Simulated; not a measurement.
# CrO2H, HSE06: a self-consistent calculation at fixed positions

Program: an electronic-structure code (development build), plane waves with its own PAW datasets. The cell is strained, with displaced atoms. It was generated, and needn't be a real material.

## Input

Lengths are in Å, energies in eV and positions fractional. Keys for the starting density, mixing and convergence are left out.

```yaml
crystal:
  lattice:
    - [2.986707, 0.081982, -0.007233]
    - [-1.422355, 2.564684, 0.043111]
    - [-0.05822, -1.668466, 4.538944]
  atoms:
    - { symbol: Cr, position: [0.981887, 0.996868, 0.987448], spin: 3.0 }
    - { symbol: O, position: [0.614852, 0.202946, 0.794808] }
    - { symbol: O, position: [0.414416, 0.783236, 0.234675] }
    - { symbol: H, position: [0.523474, 0.987439, 0.47179] }
kpoints:
  mp_grid: { grid: [4, 4, 2], shift: [0, 0, 0] }
magnetization:
  spin_polarized: true
scf:
  occupations: { method: fermi_dirac }
hamiltonian:
  pseudopotentials: { kind: paw }
  xc: hse06
basis:
  ecutwfc: 420
```

## Result

The hybrid ran on the mesh above. Its free energy and density were then corrected to a 7×7×4 mesh, by adding the change that a PBE run showed between the two meshes.

- Free energy: -4529.1616 eV per cell, -1132.2904 eV per atom (its zero depends on the PAW datasets)
- Valence electrons: 27
- k-points at the start of the run: 20
- Spin: collinear
- Total spin moment of the cell: about 3.0 μB

Electrons near each atom are the smooth valence density's integral over a sphere (radii in Å: Cr 1.40, O 0.95, H 0.66). The spheres may overlap, only waves up to 11 Å⁻¹ are summed, and the values aren't ionic charges. The spin moments are the program's own, from other spheres that don't overlap.

| Atom | Electrons | Spin moment, μB |
|---|---|---|
| Cr 1 | 14.09 | 2.33 |
| O 2 | 5.85 | 0.01 |
| O 3 | 5.86 | 0.00 |
| H 4 | 0.81 | 0.01 |

Long-wave Fourier components of the smooth valence density, as the integral over the cell of the density times exp(-iG·r), in electrons:

| h k l | d, Å | Re | Im |
|---|---|---|---|
| 0 0 1 | 4.564 | 12.6 | 0.57 |
| 1 0 0 | 2.608 | 1.35 | 1.65 |
| 0 1 -1 | 2.542 | 0.66 | -1.45 |
| 1 -1 0 | 2.496 | 1.68 | 1.66 |
| 1 0 -1 | 2.464 | 11.7 | 0.18 |
| 0 1 0 | 2.457 | 10.4 | 0.26 |
| 1 -1 1 | 2.357 | 11.5 | 0.48 |
| 0 0 2 | 2.282 | 1.20 | 2.55 |
| 1 0 1 | 2.107 | 2.50 | 2.27 |
| 1 -1 -1 | 2.054 | 2.27 | 0.19 |
| 0 1 -2 | 2.042 | 3.42 | -1.87 |
| 0 1 1 | 1.915 | 11.7 | 0.25 |
| 1 0 -2 | 1.895 | 11.5 | 0.37 |
| 1 -1 2 | 1.840 | 10.4 | -0.18 |

This state isn't known to be the ground state. The atoms' spin moments are those before the correction to the finer mesh. A hybrid can settle in a wrong state on a partly filled d or f shell, so these values are doubtful.
